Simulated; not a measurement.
# MoB2, r2SCAN: a self-consistent calculation at fixed positions

Program: an electronic-structure code (development build), plane waves with its own PAW datasets. The cell is a known structure type with other elements put in, then strained and with its atoms displaced. It was generated, and needn't be a real material.

## Input

Lengths are in Å, energies in eV and positions fractional. Keys for the starting density, mixing and convergence are left out.

```yaml
crystal:
  lattice:
    - [-0.062134, 2.761219, -0.044984]
    - [2.68764, -0.062134, -0.014588]
    - [1.330672, 1.404795, -3.318089]
  atoms:
    - { symbol: Mo, position: [0.015475, 0.005217, 0.960726] }
    - { symbol: B, position: [0.351666, 0.286013, 0.406044] }
    - { symbol: B, position: [0.76006, 0.778819, 0.636204] }
kpoints:
  mp_grid: { grid: [7, 7, 6], shift: [0.5, 0.5, 0.5] }
magnetization:
  spin_polarized: false
scf:
  occupations: { method: fermi_dirac }
  lower_state_search: "off"
hamiltonian:
  pseudopotentials: { kind: paw }
  xc: r2scan
basis:
  ecutwfc: 500
```

## Result

- Free energy: -5276.7770 eV per cell, -1758.9257 eV per atom (its zero depends on the PAW datasets)
- Energy extrapolated to zero smearing: -5276.7566 eV per cell
- Valence electrons: 20
- k-points at the start of the run: 147
- Spin: not polarised

Electrons near each atom are the smooth valence density's integral over a sphere (radii in Å: Mo 1.40, B 1.15). The spheres may overlap, only waves up to 11 Å⁻¹ are summed, and the values aren't ionic charges.

| Atom | Electrons |
|---|---|
| Mo 1 | 14.02 |
| B 2 | 3.59 |
| B 3 | 3.63 |

Long-wave Fourier components of the smooth valence density, as the integral over the cell of the density times exp(-iG·r), in electrons:

| h k l | d, Å | Re | Im |
|---|---|---|---|
| 0 0 1 | 3.287 | 5.86 | 2.49 |
| 1 0 1 | 2.574 | 5.65 | 1.48 |
| 1 0 0 | 2.513 | 5.81 | -0.40 |
| 0 1 1 | 2.497 | 4.85 | 1.85 |
| 0 1 0 | 2.476 | 6.26 | -0.19 |
| 1 -1 0 | 1.970 | 5.27 | -0.43 |
| 1 1 1 | 1.881 | 4.36 | -0.08 |
| 1 0 2 | 1.744 | 3.24 | 0.87 |
| 0 1 2 | 1.708 | 3.00 | 1.04 |
| 1 -1 1 | 1.701 | 2.63 | 0.72 |
| 1 0 -1 | 1.688 | 3.10 | -1.02 |
| 0 1 -1 | 1.688 | 3.12 | -0.85 |
| 1 -1 -1 | 1.678 | 2.59 | -0.96 |
| 1 1 2 | 1.655 | 2.59 | 1.06 |

This state isn't known to be the ground state.
